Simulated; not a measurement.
# Si2Ni2Gd, PBE: a self-consistent calculation at fixed positions

Program: an electronic-structure code (development build), plane waves with its own PAW datasets. The cell is a known structure type with other elements put in, then strained and with its atoms displaced. It was generated, and needn't be a real material.

## Input

Lengths are in Å, energies in eV and positions fractional. Keys for the starting density, mixing and convergence are left out.

```yaml
crystal:
  lattice:
    - [0.00332, 4.016807, -0.012906]
    - [4.013216, 0.00332, 0.005802]
    - [2.00127, 2.025629, -4.814141]
  atoms:
    - { symbol: Si, position: [0.356968, 0.360802, 0.255318] }
    - { symbol: Si, position: [0.594214, 0.622614, 0.749641] }
    - { symbol: Ni, position: [0.825613, 0.299648, 0.446947] }
    - { symbol: Ni, position: [0.268509, 0.789957, 0.511867] }
    - { symbol: Gd, position: [0.898307, 0.013335, 0.054737] }
kpoints:
  mp_grid: { grid: [5, 5, 4], shift: [0.5, 0.0, 0.5] }
magnetization:
  spin_polarized: false
scf:
  occupations: { method: fermi_dirac }
  lower_state_search: "off"
hamiltonian:
  pseudopotentials: { kind: paw }
  xc: pbe
basis:
  ecutwfc: 420
```

## Result

- Free energy: -22278.7057 eV per cell, -4455.7411 eV per atom (its zero depends on the PAW datasets)
- Energy extrapolated to zero smearing: -22278.2763 eV per cell
- Valence electrons: 62
- k-points at the start of the run: 50
- Spin: not polarised

Electrons near each atom are the smooth valence density's integral over a sphere (radii in Å: Si 1.40, Ni 1.38, Gd 1.40). The spheres may overlap, only waves up to 11 Å⁻¹ are summed, and the values aren't ionic charges.

| Atom | Electrons |
|---|---|
| Si 1 | 4.21 |
| Si 2 | 3.64 |
| Ni 3 | 18.04 |
| Ni 4 | 17.99 |
| Gd 5 | 15.98 |

Long-wave Fourier components of the smooth valence density, as its integral over the cell times exp(-iG·r), in electrons:

| h k l | d, Å | Re | Im |
|---|---|---|---|
| 0 0 1 | 4.811 | -17.8 | -8.88 |
| 1 0 1 | 3.715 | 10.2 | 3.19 |
| 0 1 0 | 3.708 | 9.01 | -0.95 |
| 0 1 1 | 3.700 | 3.54 | -4.45 |
| 1 0 0 | 3.698 | 12.4 | 5.42 |
| 1 1 1 | 2.841 | -12.3 | 14.1 |
| 1 -1 0 | 2.837 | -17.0 | 7.20 |
| 1 0 2 | 2.514 | 4.06 | -0.06 |
| 0 1 -1 | 2.509 | 14.6 | 0.03 |
| 0 1 2 | 2.502 | 16.2 | -6.28 |
| 1 0 -1 | 2.498 | -2.81 | 11.3 |
| 1 -1 1 | 2.451 | 32.0 | 5.90 |
| 1 1 2 | 2.449 | 31.1 | -8.69 |
| 1 1 0 | 2.444 | 27.1 | -8.51 |

This state isn't known to be the ground state.
